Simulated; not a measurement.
# Ti6C4Cd2, PBE with spin-orbit coupling: a self-consistent calculation at fixed positions

Program: an electronic-structure code (development build), plane waves with its own PAW datasets. The cell is a known structure type with other elements put in, then strained and with its atoms displaced. It was generated, and needn't be a real material.

## Input

Lengths are in Å, energies in eV and positions fractional. Keys for the starting density, mixing and convergence are left out.

```yaml
crystal:
  lattice:
    - [1.608796, 2.787577, 0.000367]
    - [-1.610736, 2.788697, 9.5e-05]
    - [0.001656, 0.001626, 19.625344]
  atoms:
    - { symbol: Ti, position: [0.987005, 0.034197, 0.001465] }
    - { symbol: Ti, position: [0.007299, 0.012672, 0.501986] }
    - { symbol: C, position: [0.331568, 0.329862, 0.574519] }
    - { symbol: C, position: [0.656087, 0.653416, 0.065296] }
    - { symbol: C, position: [0.328709, 0.333348, 0.929637] }
    - { symbol: C, position: [0.664183, 0.661678, 0.425972] }
    - { symbol: Ti, position: [0.331466, 0.35107, 0.129034] }
    - { symbol: Ti, position: [0.676452, 0.672315, 0.62857] }
    - { symbol: Ti, position: [0.316414, 0.358766, 0.370083] }
    - { symbol: Ti, position: [0.685217, 0.664472, 0.873483] }
    - { symbol: Cd, position: [0.993842, 0.024288, 0.250001] }
    - { symbol: Cd, position: [0.003103, 0.989168, 0.74555] }
kpoints:
  mp_grid: { grid: [6, 6, 1], shift: [0.0, 0.0, 0.0] }
magnetization:
  noncollinear: true
  spin_orbit: true
scf:
  occupations: { method: cold, width: 0.0244 }
hamiltonian:
  pseudopotentials: { kind: paw_fr }
  xc: pbe
basis:
  ecutwfc: 420
```

## Result

- Free energy: -32522.8042 eV per cell, -2710.2337 eV per atom (its zero depends on the PAW datasets)
- Energy extrapolated to zero smearing: -32522.8034 eV per cell
- Valence electrons: 128
- k-points at the start of the run: 20
- Spin: spinor wavefunctions, with every site's spin moment under 0.01 μB

Electrons near each atom are the smooth valence density's integral over a sphere (radii in Å: Ti 1.40, C 1.06, Cd 1.40). The spheres may overlap, only waves up to 11 Å⁻¹ are summed, and the values aren't ionic charges.

| Atom | Electrons |
|---|---|
| Ti 1 | 11.08 |
| Ti 2 | 10.89 |
| C 3 | 3.79 |
| C 4 | 3.77 |
| C 5 | 3.78 |
| C 6 | 3.75 |
| Ti 7 | 10.88 |
| Ti 8 | 11.08 |
| Ti 9 | 11.02 |
| Ti 10 | 10.99 |
| Cd 11 | 18.83 |
| Cd 12 | 18.82 |

Long-wave Fourier components of the smooth valence density, as its integral over the cell times exp(-iG·r), in electrons:

| h k l | d, Å | Re | Im |
|---|---|---|---|
| 0 0 1 | 19.625 | -0.26 | -0.04 |
| 0 0 2 | 9.813 | -8.02 | -1.42 |
| 0 0 3 | 6.542 | 2.79 | 0.85 |
| 0 0 4 | 4.906 | 11.7 | 1.30 |
| 0 0 5 | 3.925 | -1.80 | 0.36 |
| 0 0 6 | 3.271 | -18.1 | -3.78 |
| 0 0 7 | 2.804 | 2.01 | -1.10 |
| 0 1 0 | 2.789 | 19.3 | -2.16 |
| 1 1 0 | 2.788 | 21.1 | -1.66 |
| 1 0 0 | 2.787 | 22.9 | 0.54 |
| 0 1 -1 | 2.761 | 15.0 | -2.63 |
| 0 1 1 | 2.761 | -16.4 | 0.28 |
| 1 1 1 | 2.760 | 11.2 | -1.70 |
| 1 1 -1 | 2.760 | -11.3 | 1.50 |

This state isn't known to be the ground state.
